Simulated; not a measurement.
# K4S16Pr4Si4, revPBE: a self-consistent calculation at fixed positions

Program: an electronic-structure code (development build), plane waves with its own PAW datasets. The cell is disordered. It was generated, and needn't be a real material.

## Input

Lengths are in Å, energies in eV and positions fractional. Keys for the starting density, mixing and convergence are left out.

```yaml
crystal:
  lattice:
    - [8.827179, -0.708424, 2.02977]
    - [1.171878, 9.092903, -1.215385]
    - [-1.561671, 0.016357, 9.01628]
  atoms:
    - { symbol: K, position: [0.957192, 0.454423, 0.421176] }
    - { symbol: K, position: [0.622961, 0.263164, 0.568234] }
    - { symbol: K, position: [0.372733, 0.511761, 0.382521] }
    - { symbol: K, position: [0.043356, 0.146174, 0.645324] }
    - { symbol: S, position: [0.4947, 0.388725, 0.894538] }
    - { symbol: S, position: [0.545677, 0.98318, 0.032729] }
    - { symbol: S, position: [0.136207, 0.502749, 0.12478] }
    - { symbol: S, position: [0.139328, 0.70047, 0.611044] }
    - { symbol: S, position: [0.797742, 0.20527, 0.212055] }
    - { symbol: S, position: [0.268687, 0.189863, 0.378315] }
    - { symbol: S, position: [0.120764, 0.73307, 0.314999] }
    - { symbol: S, position: [0.766457, 0.970847, 0.750069] }
    - { symbol: Pr, position: [0.191893, 0.771793, 0.95578] }
    - { symbol: Pr, position: [0.558846, 0.692743, 0.727349] }
    - { symbol: Pr, position: [0.46916, 0.904835, 0.359487] }
    - { symbol: Pr, position: [0.256042, 0.180614, 0.016192] }
    - { symbol: Si, position: [0.826029, 0.783988, 0.51344] }
    - { symbol: Si, position: [0.734028, 0.766113, 0.027435] }
    - { symbol: Si, position: [0.077464, 0.002888, 0.286493] }
    - { symbol: Si, position: [0.491206, 0.627608, 0.081806] }
    - { symbol: S, position: [0.458459, 0.026803, 0.733705] }
    - { symbol: S, position: [0.805477, 0.454112, 0.815022] }
    - { symbol: S, position: [0.91472, 0.265715, 0.971853] }
    - { symbol: S, position: [0.518537, 0.205165, 0.235806] }
    - { symbol: S, position: [0.903464, 0.703726, 0.776442] }
    - { symbol: S, position: [0.863293, 0.531067, 0.084518] }
    - { symbol: S, position: [0.802897, 0.999852, 0.367042] }
    - { symbol: S, position: [0.690878, 0.628228, 0.305618] }
kpoints:
  mp_grid: { grid: [2, 2, 2], shift: [0.0, 0.0, 0.0] }
magnetization:
  spin_polarized: false
scf:
  occupations: { method: fermi_dirac }
  lower_state_search: "off"
hamiltonian:
  pseudopotentials: { kind: paw }
  xc: revpbe
total_charge: 1
basis:
  ecutwfc: 420
```

## Result

- Free energy: -50964.0679 eV per cell, -1820.1453 eV per atom (its zero depends on the PAW datasets)
- Energy extrapolated to zero smearing: -50962.8563 eV per cell
- Valence electrons: 199
- k-points at the start of the run: 8
- Spin: not polarised

Electrons near each atom are the smooth valence density's integral over a sphere (radii in Å: K 1.40, S 1.32, Pr 1.40, Si 1.40). The spheres may overlap, only waves up to 11 Å⁻¹ are summed, and the values aren't ionic charges.

| Atom | Electrons |
|---|---|
| K 1 | 7.85 |
| K 2 | 7.85 |
| K 3 | 7.87 |
| K 4 | 7.82 |
| S 5 | 5.08 |
| S 6 | 5.08 |
| S 7 | 5.14 |
| S 8 | 5.11 |
| S 9 | 5.04 |
| S 10 | 5.20 |
| S 11 | 5.10 |
| S 12 | 5.05 |
| Pr 13 | 10.27 |
| Pr 14 | 10.31 |
| Pr 15 | 10.25 |
| Pr 16 | 10.25 |
| Si 17 | 2.87 |
| Si 18 | 2.89 |
| Si 19 | 2.86 |
| Si 20 | 2.90 |
| S 21 | 5.09 |
| S 22 | 5.08 |
| S 23 | 5.05 |
| S 24 | 5.12 |
| S 25 | 5.10 |
| S 26 | 5.07 |
| S 27 | 5.19 |
| S 28 | 5.16 |

Long-wave Fourier components of the smooth valence density, as its integral over the cell times exp(-iG·r), in electrons:

| h k l | d, Å | Re | Im |
|---|---|---|---|
| 0 1 0 | 9.142 | 0.74 | 6.60 |
| 1 0 0 | 9.069 | -7.83 | 3.47 |
| 0 0 1 | 9.033 | 2.22 | -7.75 |
| 0 1 -1 | 6.971 | 5.05 | -3.06 |
| 1 0 1 | 6.592 | -8.64 | -7.52 |
| 1 1 0 | 6.522 | -11.0 | -6.54 |
| 1 -1 0 | 6.358 | -11.7 | -2.87 |
| 1 0 -1 | 6.224 | 13.0 | -9.32 |
| 0 1 1 | 5.990 | -10.8 | 0.18 |
| 1 -1 1 | 5.595 | 2.36 | 1.01 |
| 1 1 -1 | 5.462 | -11.0 | -13.1 |
| 1 1 1 | 5.129 | 2.24 | 0.60 |
| 1 -1 -1 | 4.877 | -3.66 | -16.7 |
| 0 2 0 | 4.571 | -12.1 | -16.2 |

This state isn't known to be the ground state.
